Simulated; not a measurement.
# Ru2LaSe3, PBE: a self-consistent calculation at fixed positions

Program: an electronic-structure code (development build), plane waves with its own PAW datasets. The cell is a known structure type with other elements put in, then strained and with its atoms displaced. It was generated, and needn't be a real material.

## Input

Lengths are in Å, energies in eV and positions fractional. Keys for the starting density, mixing and convergence are left out.

```yaml
crystal:
  lattice:
    - [6.038118, 0.004749, 0.00571]
    - [-3.014946, 5.212975, 0.00748]
    - [0.004381, 0.009157, 4.620226]
  atoms:
    - { symbol: Ru, position: [0.337819, 0.660472, 0.98036] }
    - { symbol: Ru, position: [0.678919, 0.335963, 0.005194] }
    - { symbol: La, position: [0.990792, 0.002212, 0.021253] }
    - { symbol: Se, position: [0.494485, 0.018148, 0.506405] }
    - { symbol: Se, position: [0.494566, 0.476362, 0.508155] }
    - { symbol: Se, position: [0.009717, 0.494391, 0.50785] }
kpoints:
  mp_grid: { grid: [4, 4, 4], shift: [0.5, 0.5, 0.5] }
magnetization:
  spin_polarized: false
scf:
  occupations: { method: fermi_dirac }
  lower_state_search: "off"
hamiltonian:
  pseudopotentials: { kind: paw }
  xc: pbe
basis:
  ecutwfc: 420
```

## Result

- Free energy: -34413.3645 eV per cell, -5735.5607 eV per atom (its zero depends on the PAW datasets)
- Energy extrapolated to zero smearing: -34413.2040 eV per cell
- Valence electrons: 91
- k-points at the start of the run: 32
- Spin: not polarised

Electrons near each atom are the smooth valence density's integral over a sphere (radii in Å: Ru 1.40, La 1.40, Se 1.40). The spheres may overlap, only waves up to 11 Å⁻¹ are summed, and the values aren't ionic charges.

| Atom | Electrons |
|---|---|
| Ru 1 | 14.73 |
| Ru 2 | 14.74 |
| La 3 | 8.08 |
| Se 4 | 14.83 |
| Se 5 | 14.82 |
| Se 6 | 14.82 |

Long-wave Fourier components of the smooth valence density, as its integral over the cell times exp(-iG·r), in electrons:

| h k l | d, Å | Re | Im |
|---|---|---|---|
| 1 0 0 | 5.229 | -19.3 | -0.70 |
| 1 -1 0 | 5.222 | -19.7 | -0.89 |
| 0 1 0 | 5.215 | -20.4 | -4.37 |
| 0 0 1 | 4.620 | -7.63 | 2.13 |
| 1 0 1 | 3.469 | 7.91 | 0.74 |
| 0 1 1 | 3.465 | 3.98 | 1.30 |
| 1 -1 -1 | 3.461 | 7.20 | 4.45 |
| 1 -1 1 | 3.460 | 4.45 | 1.42 |
| 1 0 -1 | 3.456 | 4.75 | 4.17 |
| 0 1 -1 | 3.451 | 6.54 | 5.12 |
| 2 -1 0 | 3.019 | 12.1 | 2.80 |
| 1 1 0 | 3.015 | 12.0 | 2.45 |
| 1 -2 0 | 3.011 | 12.7 | -2.52 |
| 2 0 0 | 2.615 | 23.2 | 1.42 |

This state isn't known to be the ground state.
